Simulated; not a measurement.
# Br2B6Pr4, PBE: a self-consistent calculation at fixed positions

Program: an electronic-structure code (development build), plane waves with its own PAW datasets. The cell is a known structure type with other elements put in, then strained and with its atoms displaced. It was generated, and needn't be a real material.

## Input

Lengths are in Å, energies in eV and positions fractional. Keys for the starting density, mixing and convergence are left out.

```yaml
crystal:
  lattice:
    - [3.941093, 0.010456, -0.023164]
    - [-1.961491, 3.421933, 0.010102]
    - [-0.091627, -0.006762, 15.610551]
  atoms:
    - { symbol: Br, position: [0.014047, 0.002909, 0.496092] }
    - { symbol: Br, position: [0.016826, 0.99568, 0.993049] }
    - { symbol: B, position: [0.692679, 0.834603, 0.255437] }
    - { symbol: B, position: [0.839096, 0.636908, 0.758063] }
    - { symbol: B, position: [0.213919, 0.872844, 0.251662] }
    - { symbol: B, position: [0.31932, 0.192076, 0.756662] }
    - { symbol: B, position: [0.135669, 0.330645, 0.248159] }
    - { symbol: B, position: [0.809511, 0.141277, 0.747604] }
    - { symbol: Pr, position: [0.657207, 0.305679, 0.3655] }
    - { symbol: Pr, position: [0.352134, 0.674051, 0.855253] }
    - { symbol: Pr, position: [0.673301, 0.320123, 0.127773] }
    - { symbol: Pr, position: [0.304237, 0.618056, 0.630033] }
kpoints:
  mp_grid: { grid: [5, 5, 2], shift: [0.5, 0.0, 0.5] }
magnetization:
  spin_polarized: false
scf:
  occupations: { method: fermi_dirac }
  lower_state_search: "off"
hamiltonian:
  pseudopotentials: { kind: paw }
  xc: pbe
basis:
  ecutwfc: 420
```

## Result

- Free energy: -34242.8768 eV per cell, -2853.5731 eV per atom (its zero depends on the PAW datasets)
- Energy extrapolated to zero smearing: -34242.1517 eV per cell
- Valence electrons: 84
- k-points at the start of the run: 25
- Spin: not polarised

Electrons near each atom are the smooth valence density's integral over a sphere (radii in Å: Br 1.40, B 1.15, Pr 1.40). The spheres may overlap, only waves up to 11 Å⁻¹ are summed, and the values aren't ionic charges.

| Atom | Electrons |
|---|---|
| Br 1 | 6.20 |
| Br 2 | 6.18 |
| B 3 | 2.84 |
| B 4 | 2.90 |
| B 5 | 2.84 |
| B 6 | 2.91 |
| B 7 | 2.83 |
| B 8 | 2.89 |
| Pr 9 | 10.62 |
| Pr 10 | 10.73 |
| Pr 11 | 10.53 |
| Pr 12 | 10.54 |

Long-wave Fourier components of the smooth valence density, as its integral over the cell times exp(-iG·r), in electrons:

| h k l | d, Å | Re | Im |
|---|---|---|---|
| 0 0 1 | 15.610 | -0.36 | 0.77 |
| 0 0 2 | 7.805 | -9.43 | 1.06 |
| 0 0 3 | 5.203 | -0.99 | -1.62 |
| 0 0 4 | 3.902 | -9.89 | -3.80 |
| 0 1 0 | 3.427 | -4.36 | -2.29 |
| 1 0 0 | 3.424 | -4.32 | -0.72 |
| 1 -1 0 | 3.409 | -5.00 | 0.92 |
| 1 0 -1 | 3.352 | -14.8 | 1.07 |
| 0 1 -1 | 3.348 | 14.8 | 3.41 |
| 0 1 1 | 3.347 | -13.0 | -2.13 |
| 1 0 1 | 3.337 | 13.5 | 1.41 |
| 1 -1 -1 | 3.337 | 13.8 | -2.87 |
| 1 -1 1 | 3.323 | -13.9 | 0.81 |
| 1 0 -2 | 3.148 | 6.93 | 1.66 |

This state isn't known to be the ground state.
